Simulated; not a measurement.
# P2Se7VCs, a composed functional: a self-consistent calculation at fixed positions

Program: an electronic-structure code (development build), plane waves with its own PAW datasets. The cell is a known structure type with other elements put in, at an estimated volume. It was generated, and needn't be a real material.

## Input

Lengths are in Å, energies in eV and positions fractional. Keys for the starting density, mixing and convergence are left out.

```yaml
crystal:
  lattice:
    - [4.562841, 5.049098, 0.0]
    - [4.562841, -5.049098, 0.0]
    - [1.014552, 0.0, -7.066711]
  atoms:
    - { symbol: P, position: [0.9455, 0.6605, 0.5806] }
    - { symbol: P, position: [0.3395, 0.0545, 0.4194] }
    - { symbol: Se, position: [0.6826, 0.6338, 0.7743] }
    - { symbol: Se, position: [0.3662, 0.3174, 0.2257] }
    - { symbol: Se, position: [0.8561, 0.5295, 0.3352] }
    - { symbol: Se, position: [0.4705, 0.1439, 0.6648] }
    - { symbol: Se, position: [0.1842, 0.5564, 0.7199] }
    - { symbol: Se, position: [0.4436, 0.8158, 0.2801] }
    - { symbol: Se, position: [0.0068, 0.9932, 0.5] }
    - { symbol: V, position: [0.4975, 0.5025, 0.5] }
    - { symbol: Cs, position: [0.89532, 0.10468, 0.0] }
kpoints:
  mp_grid: { grid: [3, 3, 3], shift: [0.0, 0.0, 0.5] }
magnetization:
  spin_polarized: false
scf:
  occupations: { method: gaussian, width: 0.0126 }
  lower_state_search: "off"
hamiltonian:
  pseudopotentials: { kind: paw }
  xc: { exchange: r2scan, correlation: pbe }
basis:
  ecutwfc: 500
```

## Result

- Free energy: -48469.4412 eV per cell, -4406.3128 eV per atom (its zero depends on the PAW datasets)
- Energy extrapolated to zero smearing: -48469.4408 eV per cell
- Valence electrons: 144
- k-points at the start of the run: 10
- Spin: not polarised

Electrons near each atom are the smooth valence density's integral over a sphere (radii in Å: P 1.39, Se 1.40, V 1.40, Cs 1.40). The spheres may overlap, only waves up to 11 Å⁻¹ are summed, and the values aren't ionic charges.

| Atom | Electrons |
|---|---|
| P 1 | 5.30 |
| P 2 | 5.30 |
| Se 3 | 15.19 |
| Se 4 | 15.19 |
| Se 5 | 15.18 |
| Se 6 | 15.18 |
| Se 7 | 15.22 |
| Se 8 | 15.22 |
| Se 9 | 15.19 |
| V 10 | 11.95 |
| Cs 11 | 6.71 |

Long-wave Fourier components of the smooth valence density, as its integral over the cell times exp(-iG·r), in electrons:

| h k l | d, Å | Re | Im |
|---|---|---|---|
| 0 0 1 | 7.067 | -42.6 | 0.00 |
| 0 1 0 | 6.732 | -18.9 | 5.84 |
| 1 0 0 | 6.732 | -18.9 | -5.84 |
| 0 1 1 | 5.155 | -3.04 | -10.3 |
| 1 0 1 | 5.155 | -3.04 | 10.3 |
| 1 -1 0 | 5.049 | 18.7 | -14.6 |
| 0 1 -1 | 4.635 | 6.95 | 0.03 |
| 1 0 -1 | 4.635 | 6.95 | -0.03 |
| 1 1 0 | 4.516 | -8.38 | 0.00 |
| 1 -1 1 | 4.108 | -7.35 | 16.9 |
| 1 -1 -1 | 4.108 | -7.35 | 16.9 |
| 1 1 1 | 4.078 | -23.6 | 0.00 |
| 1 1 -1 | 3.582 | 10.5 | 0.00 |
| 0 0 2 | 3.533 | -29.4 | 0.00 |

This state isn't known to be the ground state.
